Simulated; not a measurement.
# Cr2N2, r2SCAN +U: a self-consistent calculation at fixed positions

Program: an electronic-structure code (development build), plane waves with its own PAW datasets. The cell is a known structure type with other elements put in, at an estimated volume. It was generated, and needn't be a real material.

## Input

Lengths are in Å, energies in eV and positions fractional. Keys for the starting density, mixing and convergence are left out.

```yaml
crystal:
  lattice:
    - [2.14043857, 2.14043857, 0.0]
    - [-2.14043857, 2.14043857, 0.0]
    - [0.0, 0.0, 4.28087714]
  atoms:
    - { symbol: Cr, position: [0.0, 0.0, 0.0], spin: 3.0 }
    - { symbol: Cr, position: [0.5, 0.5, 0.5], spin: -3.0 }
    - { symbol: "N", position: [0.0, 0.0, 0.5] }
    - { symbol: "N", position: [0.5, 0.5, 0.0] }
kpoints:
  mp_grid: { grid: [6, 6, 4], shift: [0.5, 0.5, 0.5] }
magnetization:
  spin_polarized: true
scf:
  occupations: { method: fermi_dirac, width: 0.056 }
hamiltonian:
  pseudopotentials: { kind: paw }
  xc: r2scan
  hubbard:
    projectors: all-electron-ortho-atomic
    sites: [{ species: Cr, l: d, u_eff: 3.86 }]
basis:
  ecutwfc: 500
```

## Result

- Free energy: -7533.6957 eV per cell, -1883.4239 eV per atom (its zero depends on the PAW datasets)
- Energy extrapolated to zero smearing: -7533.6957 eV per cell
- Valence electrons: 38
- k-points at the start of the run: 12
- Spin: collinear
- Total spin moment of the cell: about 0.0 μB

Electrons near each atom are the smooth valence density's integral over a sphere (radii in Å: Cr 1.40, N 1.02). The spheres may overlap, only waves up to 11 Å⁻¹ are summed, and the values aren't ionic charges. The spin moments are the program's own, from other spheres that don't overlap.

| Atom | Electrons | Spin moment, μB |
|---|---|---|
| Cr 1 | 13.55 | 2.59 |
| Cr 2 | 13.55 | -2.59 |
| N 3 | 5.01 | 0.02 |
| N 4 | 5.01 | -0.02 |

Long-wave Fourier components of the smooth valence density, as its integral over the cell times exp(-iG·r), in electrons:

| h k l | d, Å | Re | Im |
|---|---|---|---|
| 0 1 1 | 2.472 | 10.4 | 0.00 |
| 0 1 -1 | 2.472 | 10.4 | 0.00 |
| 1 0 1 | 2.472 | 10.4 | 0.00 |
| 1 0 -1 | 2.472 | 10.4 | 0.00 |
| 0 0 2 | 2.140 | 18.9 | 0.00 |
| 1 1 0 | 2.140 | 18.9 | 0.00 |
| 1 -1 0 | 2.140 | 18.9 | 0.00 |
| 0 2 0 | 1.514 | 11.2 | 0.00 |
| 1 1 2 | 1.514 | 11.2 | 0.00 |
| 1 1 -2 | 1.514 | 11.2 | 0.00 |
| 1 -1 2 | 1.514 | 11.2 | 0.00 |
| 1 -1 -2 | 1.514 | 11.2 | 0.00 |
| 2 0 0 | 1.514 | 11.2 | 0.00 |
| 0 1 3 | 1.291 | 5.56 | 0.00 |

This state isn't known to be the ground state.
